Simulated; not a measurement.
# Sc10Pb6, PBE: a self-consistent calculation at fixed positions

Program: an electronic-structure code (development build), plane waves with its own PAW datasets. The cell matches entry 2310215 of the Crystallography Open Database, at 1.045 times its volume per atom.

## Input

Lengths are in Å, energies in eV and positions fractional. Keys for the starting density, mixing and convergence are left out.

```yaml
crystal:
  lattice:
    - [8.593363, 0.0, 0.0]
    - [-4.296682, 7.442074, 0.0]
    - [0.0, 0.0, 6.249903]
  atoms:
    - { symbol: Sc, position: [0.3333, 0.6667, 0.0] }
    - { symbol: Sc, position: [0.6666, 0.3333, 0.5] }
    - { symbol: Sc, position: [0.6667, 0.3333, 0.0] }
    - { symbol: Sc, position: [0.3334, 0.6667, 0.5] }
    - { symbol: Pb, position: [0.606, 0.0, 0.25] }
    - { symbol: Pb, position: [0.606, 0.606, 0.75] }
    - { symbol: Pb, position: [0.0, 0.606, 0.25] }
    - { symbol: Pb, position: [0.394, 0.0, 0.75] }
    - { symbol: Pb, position: [0.394, 0.394, 0.25] }
    - { symbol: Pb, position: [0.0, 0.394, 0.75] }
    - { symbol: Sc, position: [0.24, 0.0, 0.25] }
    - { symbol: Sc, position: [0.24, 0.24, 0.75] }
    - { symbol: Sc, position: [0.0, 0.24, 0.25] }
    - { symbol: Sc, position: [0.76, 0.0, 0.75] }
    - { symbol: Sc, position: [0.76, 0.76, 0.25] }
    - { symbol: Sc, position: [0.0, 0.76, 0.75] }
kpoints:
  mp_grid: { grid: [3, 3, 3], shift: [0.0, 0.0, 0.5] }
magnetization:
  spin_polarized: false
scf:
  occupations: { method: fermi_dirac }
  lower_state_search: "off"
hamiltonian:
  pseudopotentials: { kind: paw }
  xc: pbe
basis:
  ecutwfc: 420
```

## Result

- Free energy: -92804.2657 eV per cell, -5800.2666 eV per atom (its zero depends on the PAW datasets)
- Energy extrapolated to zero smearing: -92804.0560 eV per cell
- Valence electrons: 194
- k-points at the start of the run: 10
- Spin: not polarised

Electrons near each atom are the smooth valence density's integral over a sphere (radii in Å: Sc 1.40, Pb 1.40). The spheres may overlap, only waves up to 11 Å⁻¹ are summed, and the values aren't ionic charges.

| Atom | Electrons |
|---|---|
| Sc 1 | 9.50 |
| Sc 2 | 9.50 |
| Sc 3 | 9.50 |
| Sc 4 | 9.50 |
| Pb 5 | 12.27 |
| Pb 6 | 12.27 |
| Pb 7 | 12.27 |
| Pb 8 | 12.27 |
| Pb 9 | 12.27 |
| Pb 10 | 12.27 |
| Sc 11 | 9.37 |
| Sc 12 | 9.37 |
| Sc 13 | 9.37 |
| Sc 14 | 9.37 |
| Sc 15 | 9.37 |
| Sc 16 | 9.37 |

Long-wave Fourier components of the smooth valence density, as its integral over the cell times exp(-iG·r), in electrons:

| h k l | d, Å | Re | Im |
|---|---|---|---|
| 0 1 0 | 7.442 | -11.8 | 0.00 |
| 1 -1 0 | 7.442 | -11.8 | 0.00 |
| 1 0 0 | 7.442 | -11.8 | 0.00 |
| 1 -2 0 | 4.297 | -8.49 | 0.00 |
| 1 1 0 | 4.297 | -8.49 | 0.00 |
| 2 -1 0 | 4.297 | -8.49 | 0.00 |
| 0 2 0 | 3.721 | -2.38 | 0.00 |
| 2 -2 0 | 3.721 | -2.37 | 0.00 |
| 2 0 0 | 3.721 | -2.37 | 0.00 |
| 1 -2 1 | 3.541 | 12.2 | 0.00 |
| 1 -2 -1 | 3.541 | -12.2 | 0.00 |
| 1 1 1 | 3.541 | 12.2 | 0.00 |
| 1 1 -1 | 3.541 | -12.2 | 0.00 |
| 2 -1 1 | 3.541 | -12.2 | 0.00 |

This state isn't known to be the ground state.
